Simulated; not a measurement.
# O2Pa2Br6, PBE: a self-consistent calculation at fixed positions

Program: an electronic-structure code (development build), plane waves with its own PAW datasets. The cell is disordered. It was generated, and needn't be a real material.

## Input

Lengths are in Å, energies in eV and positions fractional. Keys for the starting density, mixing and convergence are left out.

```yaml
crystal:
  lattice:
    - [5.906046, 0.208374, -0.644242]
    - [-0.602548, 7.306924, 1.470041]
    - [0.136575, -1.179069, 6.477086]
  atoms:
    - { symbol: O, position: [0.858054, 0.675112, 0.796181] }
    - { symbol: O, position: [0.091632, 0.548877, 0.430512] }
    - { symbol: Pa, position: [0.769268, 0.829709, 0.253311] }
    - { symbol: Pa, position: [0.324637, 0.05814, 0.567788] }
    - { symbol: Br, position: [0.829145, 0.267024, 0.430569] }
    - { symbol: Br, position: [0.145222, 0.423589, 0.817753] }
    - { symbol: Br, position: [0.726091, 0.414493, 0.021783] }
    - { symbol: Br, position: [0.503048, 0.51021, 0.55018] }
    - { symbol: Br, position: [0.856322, 0.09304, 0.831963] }
    - { symbol: Br, position: [0.237399, 0.782292, 0.986691] }
kpoints:
  mp_grid: { grid: [3, 3, 3], shift: [0.0, 0.5, 0.5] }
magnetization:
  spin_polarized: false
scf:
  occupations: { method: fermi_dirac }
  lower_state_search: "off"
hamiltonian:
  pseudopotentials: { kind: paw }
  xc: pbe
basis:
  ecutwfc: 420
```

## Result

- Free energy: -45119.9524 eV per cell, -4511.9952 eV per atom (its zero depends on the PAW datasets)
- Energy extrapolated to zero smearing: -45119.4974 eV per cell
- Valence electrons: 80
- k-points at the start of the run: 14
- Spin: not polarised

Electrons near each atom are the smooth valence density's integral over a sphere (radii in Å: O 0.95, Pa 1.40, Br 1.40). The spheres may overlap, only waves up to 11 Å⁻¹ are summed, and the values aren't ionic charges.

| Atom | Electrons |
|---|---|
| O 1 | 5.27 |
| O 2 | 5.28 |
| Pa 3 | 9.42 |
| Pa 4 | 9.49 |
| Br 5 | 5.95 |
| Br 6 | 5.92 |
| Br 7 | 5.91 |
| Br 8 | 5.90 |
| Br 9 | 6.02 |
| Br 10 | 5.94 |

Long-wave Fourier components of the smooth valence density, as its integral over the cell times exp(-iG·r), in electrons:

| h k l | d, Å | Re | Im |
|---|---|---|---|
| 0 1 0 | 7.460 | -4.38 | 3.49 |
| 0 0 1 | 6.556 | -6.73 | 6.59 |
| 1 0 0 | 5.907 | 8.76 | 7.18 |
| 0 1 1 | 4.951 | 5.16 | 4.69 |
| 0 1 -1 | 4.899 | -7.18 | 8.55 |
| 1 -1 0 | 4.787 | -2.91 | -2.51 |
| 1 0 -1 | 4.603 | -3.56 | 4.50 |
| 1 1 0 | 4.489 | -4.11 | 0.82 |
| 1 0 1 | 4.202 | 11.8 | 7.76 |
| 1 -1 -1 | 4.024 | -3.72 | 0.70 |
| 1 1 -1 | 3.818 | 3.72 | 1.03 |
| 0 2 0 | 3.730 | 4.74 | -0.80 |
| 1 -1 1 | 3.725 | 2.95 | 0.88 |
| 1 1 1 | 3.600 | 8.09 | 0.07 |

This state isn't known to be the ground state.
